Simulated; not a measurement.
# PdPtF5, r2SCAN: a self-consistent calculation at fixed positions

Program: an electronic-structure code (development build), plane waves with its own PAW datasets. The cell is a crystal's, with a point defect. It was generated, and needn't be a real material.

## Input

Lengths are in Å, energies in eV and positions fractional. Keys for the starting density, mixing and convergence are left out.

```yaml
crystal:
  lattice:
    - [4.958692, -0.041206, -0.020101]
    - [-2.515032, 4.245427, -0.004179]
    - [0.004751, -2.832109, 4.626205]
  atoms:
    - { symbol: Pd, position: [0.955791, 0.96204, 0.968569] }
    - { symbol: Pt, position: [0.496215, 0.017241, 0.52075] }
    - { symbol: F, position: [0.262154, 0.129555, 0.748886] }
    - { symbol: F, position: [0.551185, 0.78729, 0.713061] }
    - { symbol: F, position: [0.888731, 0.48817, 0.756086] }
    - { symbol: F, position: [0.727037, 0.811017, 0.264418] }
    - { symbol: F, position: [0.433156, 0.173844, 0.257715] }
kpoints:
  mp_grid: { grid: [5, 5, 4], shift: [0.0, 0.0, 0.0] }
magnetization:
  spin_polarized: false
scf:
  occupations: { method: fermi_dirac }
  lower_state_search: "off"
hamiltonian:
  pseudopotentials: { kind: paw }
  xc: r2scan
total_charge: 1
basis:
  ecutwfc: 500
```

## Result

- Free energy: -23569.9910 eV per cell, -3367.1416 eV per atom (its zero depends on the PAW datasets)
- Energy extrapolated to zero smearing: -23569.9181 eV per cell
- Valence electrons: 70
- k-points at the start of the run: 51
- Spin: not polarised

Electrons near each atom are the smooth valence density's integral over a sphere (radii in Å: Pd 1.40, Pt 1.40, F 0.96). The spheres may overlap, only waves up to 11 Å⁻¹ are summed, and the values aren't ionic charges.

| Atom | Electrons |
|---|---|
| Pd 1 | 17.15 |
| Pt 2 | 17.38 |
| F 3 | 6.83 |
| F 4 | 6.71 |
| F 5 | 6.77 |
| F 6 | 6.64 |
| F 7 | 6.64 |

Long-wave Fourier components of the smooth valence density, as its integral over the cell times exp(-iG·r), in electrons:

| h k l | d, Å | Re | Im |
|---|---|---|---|
| 0 0 1 | 4.617 | -1.76 | 10.7 |
| 1 -1 0 | 4.118 | 5.43 | -6.23 |
| 0 1 -1 | 4.048 | 0.34 | 4.32 |
| 1 0 0 | 4.047 | -8.00 | 6.78 |
| 1 -1 1 | 3.652 | 23.1 | -3.45 |
| 1 0 -1 | 3.636 | 23.0 | -2.64 |
| 0 1 0 | 3.595 | 29.0 | 2.95 |
| 1 -1 -1 | 2.704 | 19.6 | 4.00 |
| 0 1 -2 | 2.687 | 14.3 | -0.28 |
| 1 0 1 | 2.669 | 23.3 | 7.38 |
| 2 -1 0 | 2.479 | 6.44 | 0.61 |
| 1 -2 1 | 2.467 | 8.33 | 6.89 |
| 1 1 -1 | 2.431 | 4.46 | 5.22 |
| 1 0 -2 | 2.331 | 7.08 | -7.28 |

This state isn't known to be the ground state.
